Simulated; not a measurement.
# O8Co4Sr4, a composed functional: a self-consistent calculation at fixed positions

Program: an electronic-structure code (development build), plane waves with its own PAW datasets. The cell is a known structure type with other elements put in, then strained and with its atoms displaced. It was generated, and needn't be a real material.

## Input

Lengths are in Å, energies in eV and positions fractional. Keys for the starting density, mixing and convergence are left out.

```yaml
crystal:
  lattice:
    - [3.315073, 0.001482, -0.008151]
    - [0.002583, 5.824135, 0.038788]
    - [-0.027665, 0.075516, 11.247606]
  atoms:
    - { symbol: O, position: [0.249482, 0.256013, 0.459719] }
    - { symbol: O, position: [0.738579, 0.256496, 0.958533] }
    - { symbol: O, position: [0.740546, 0.751518, 0.538281] }
    - { symbol: O, position: [0.250888, 0.748628, 0.039622] }
    - { symbol: Co, position: [0.241275, 0.785843, 0.630326] }
    - { symbol: Co, position: [0.732151, 0.708147, 0.130318] }
    - { symbol: Co, position: [0.736876, 0.196489, 0.366364] }
    - { symbol: Co, position: [0.234781, 0.298929, 0.866794] }
    - { symbol: O, position: [0.241756, 0.045415, 0.740843] }
    - { symbol: O, position: [0.743909, 0.442974, 0.24524] }
    - { symbol: O, position: [0.752716, 0.952865, 0.254692] }
    - { symbol: O, position: [0.254802, 0.53972, 0.753454] }
    - { symbol: Sr, position: [0.236479, 0.187644, 0.133032] }
    - { symbol: Sr, position: [0.768406, 0.305571, 0.627016] }
    - { symbol: Sr, position: [0.732186, 0.811475, 0.868085] }
    - { symbol: Sr, position: [0.232074, 0.682131, 0.367803] }
kpoints:
  mp_grid: { grid: [5, 3, 2], shift: [0.0, 0.0, 0.0] }
magnetization:
  spin_polarized: false
scf:
  occupations: { method: fermi_dirac }
  lower_state_search: "off"
hamiltonian:
  pseudopotentials: { kind: paw }
  xc: { exchange: r2scan, correlation: pbe }
basis:
  ecutwfc: 500
```

## Result

- Free energy: -39297.1907 eV per cell, -2456.0744 eV per atom (its zero depends on the PAW datasets)
- Energy extrapolated to zero smearing: -39297.0000 eV per cell
- Valence electrons: 156
- k-points at the start of the run: 16
- Spin: not polarised

Electrons near each atom are the smooth valence density's integral over a sphere (radii in Å: O 0.95, Co 1.39, Sr 1.40). The spheres may overlap, only waves up to 11 Å⁻¹ are summed, and the values aren't ionic charges.

| Atom | Electrons |
|---|---|
| O 1 | 5.66 |
| O 2 | 5.66 |
| O 3 | 5.66 |
| O 4 | 5.67 |
| Co 5 | 16.94 |
| Co 6 | 16.91 |
| Co 7 | 16.97 |
| Co 8 | 16.98 |
| O 9 | 5.70 |
| O 10 | 5.71 |
| O 11 | 5.72 |
| O 12 | 5.72 |
| Sr 13 | 8.14 |
| Sr 14 | 8.13 |
| Sr 15 | 8.11 |
| Sr 16 | 8.11 |

Long-wave Fourier components of the smooth valence density, as its integral over the cell times exp(-iG·r), in electrons:

| h k l | d, Å | Re | Im |
|---|---|---|---|
| 0 0 1 | 11.247 | -0.45 | -0.29 |
| 0 1 0 | 5.824 | -0.50 | -0.10 |
| 0 0 2 | 5.623 | -10.3 | -0.31 |
| 0 1 1 | 5.200 | -4.84 | -1.33 |
| 0 1 -1 | 5.144 | -4.37 | 1.66 |
| 0 1 2 | 4.073 | 40.0 | 1.34 |
| 0 1 -2 | 4.019 | -41.2 | 1.31 |
| 0 0 3 | 3.749 | 0.05 | 0.66 |
| 1 0 0 | 3.315 | -0.17 | -0.10 |
| 1 0 -1 | 3.184 | -38.4 | -2.16 |
| 1 0 1 | 3.175 | 36.5 | 3.04 |
| 0 1 3 | 3.172 | 7.99 | -0.21 |
| 0 1 -3 | 3.133 | 6.48 | 0.84 |
| 0 2 0 | 2.912 | -57.3 | -0.33 |

This state isn't known to be the ground state.
